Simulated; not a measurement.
# Ta2Al2S8, r2SCAN: a self-consistent calculation at fixed positions

Program: an electronic-structure code (development build), plane waves with its own PAW datasets. The cell is a known structure type with other elements put in, then strained and with its atoms displaced. It was generated, and needn't be a real material.

## Input

Lengths are in Å, energies in eV and positions fractional. Keys for the starting density, mixing and convergence are left out.

```yaml
crystal:
  lattice:
    - [0.010676, 4.668734, 0.00543]
    - [7.682851, -2.317213, 0.017143]
    - [2.469768, -0.003277, -7.737621]
  atoms:
    - { symbol: Ta, position: [0.151928, 0.247136, 0.767798] }
    - { symbol: Ta, position: [0.85529, 0.784133, 0.220464] }
    - { symbol: Al, position: [0.187672, 0.420837, 0.197817] }
    - { symbol: Al, position: [0.819127, 0.607014, 0.859571] }
    - { symbol: S, position: [0.107773, 0.264796, 0.491371] }
    - { symbol: S, position: [0.859144, 0.707927, 0.534924] }
    - { symbol: S, position: [0.271463, 0.505935, 0.853085] }
    - { symbol: S, position: [0.728378, 0.470276, 0.163451] }
    - { symbol: S, position: [0.073621, 0.121358, 0.131277] }
    - { symbol: S, position: [0.93643, 0.906759, 0.875639] }
    - { symbol: S, position: [0.584981, 0.23741, 0.825128] }
    - { symbol: S, position: [0.357405, 0.719087, 0.197831] }
kpoints:
  mp_grid: { grid: [4, 3, 3], shift: [0.0, 0.5, 0.0] }
magnetization:
  spin_polarized: false
scf:
  occupations: { method: fermi_dirac }
  lower_state_search: "off"
hamiltonian:
  pseudopotentials: { kind: paw }
  xc: r2scan
basis:
  ecutwfc: 500
```

## Result

- Free energy: -28225.3947 eV per cell, -2352.1162 eV per atom (its zero depends on the PAW datasets)
- Energy extrapolated to zero smearing: -28225.3927 eV per cell
- Valence electrons: 80
- k-points at the start of the run: 19
- Spin: not polarised

Electrons near each atom are the smooth valence density's integral over a sphere (radii in Å: Ta 1.40, Al 1.40, S 1.32). The spheres may overlap, only waves up to 11 Å⁻¹ are summed, and the values aren't ionic charges.

| Atom | Electrons |
|---|---|
| Ta 1 | 11.58 |
| Ta 2 | 11.08 |
| Al 3 | 2.30 |
| Al 4 | 2.05 |
| S 5 | 5.49 |
| S 6 | 5.25 |
| S 7 | 5.58 |
| S 8 | 5.55 |
| S 9 | 5.33 |
| S 10 | 5.41 |
| S 11 | 5.64 |
| S 12 | 5.63 |

Long-wave Fourier components of the smooth valence density, as its integral over the cell times exp(-iG·r), in electrons:

| h k l | d, Å | Re | Im |
|---|---|---|---|
| 0 0 1 | 7.744 | 12.3 | -0.12 |
| 0 1 0 | 7.330 | -5.51 | -1.69 |
| 0 1 1 | 6.368 | 22.0 | -0.08 |
| 0 1 -1 | 4.667 | -18.3 | 0.10 |
| 1 0 0 | 4.455 | 17.8 | -1.14 |
| 1 -1 0 | 4.442 | 24.0 | 1.53 |
| 1 0 1 | 4.020 | 9.10 | -0.93 |
| 1 -1 -1 | 4.019 | 6.70 | -1.26 |
| 0 1 2 | 3.951 | 6.31 | 0.55 |
| 0 0 2 | 3.872 | -17.3 | -0.98 |
| 0 2 1 | 3.783 | 7.64 | 0.23 |
| 1 0 -1 | 3.720 | -11.5 | 0.35 |
| 1 -1 1 | 3.706 | -3.46 | 0.27 |
| 0 2 0 | 3.665 | -19.2 | 0.65 |

This state isn't known to be the ground state.
